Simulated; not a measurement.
# NBa2H, PBE: a self-consistent calculation at fixed positions

Program: an electronic-structure code (development build), plane waves with its own PAW datasets. The cell matches entry 4030485 of the Crystallography Open Database, at 0.991 times its volume per atom.

## Input

Lengths are in Å, energies in eV and positions fractional. Keys for the starting density, mixing and convergence are left out.

```yaml
crystal:
  lattice:
    - [4.014276, 0.0, 0.0]
    - [-2.007138, 3.476467, 0.0]
    - [0.0, -2.317641, 6.811108]
  atoms:
    - { symbol: "N", position: [0.5, 1.0, 0.5] }
    - { symbol: Ba, position: [0.24004, 0.48008, 0.72012] }
    - { symbol: Ba, position: [0.75996, 0.51992, 0.27988] }
    - { symbol: H, position: [0.0, 0.0, 0.0] }
kpoints:
  mp_grid: { grid: [5, 6, 3], shift: [0.0, 0.5, 0.5] }
magnetization:
  spin_polarized: false
scf:
  occupations: { method: fermi_dirac }
  lower_state_search: "off"
hamiltonian:
  pseudopotentials: { kind: paw }
  xc: pbe
basis:
  ecutwfc: 420
```

## Result

- Free energy: -12300.9878 eV per cell, -3075.2469 eV per atom (its zero depends on the PAW datasets)
- Energy extrapolated to zero smearing: -12300.9873 eV per cell
- Valence electrons: 26
- k-points at the start of the run: 45
- Spin: not polarised

Electrons near each atom are the smooth valence density's integral over a sphere (radii in Å: N 1.02, Ba 1.40, H 0.66). The spheres may overlap, only waves up to 11 Å⁻¹ are summed, and the values aren't ionic charges.

| Atom | Electrons |
|---|---|
| N 1 | 4.65 |
| Ba 2 | 7.43 |
| Ba 3 | 7.43 |
| H 4 | 0.61 |

Long-wave Fourier components of the smooth valence density, as its integral over the cell times exp(-iG·r), in electrons:

| h k l | d, Å | Re | Im |
|---|---|---|---|
| 0 0 1 | 6.811 | -6.87 | 0.00 |
| 0 1 -1 | 3.427 | -2.55 | 0.00 |
| 1 0 0 | 3.427 | -2.55 | 0.00 |
| 1 -1 0 | 3.427 | -2.55 | 0.00 |
| 0 0 2 | 3.406 | -3.09 | 0.00 |
| 0 1 0 | 3.291 | -3.30 | 0.00 |
| 1 0 -1 | 3.291 | -3.30 | 0.00 |
| 1 -1 1 | 3.291 | -3.30 | 0.00 |
| 0 1 -2 | 2.874 | 10.5 | 0.00 |
| 1 0 1 | 2.874 | 10.5 | 0.00 |
| 1 -1 -1 | 2.874 | 10.5 | 0.00 |
| 0 1 1 | 2.648 | -0.79 | 0.00 |
| 1 0 -2 | 2.648 | -0.79 | 0.00 |
| 1 -1 2 | 2.648 | -0.79 | 0.00 |

This state isn't known to be the ground state.
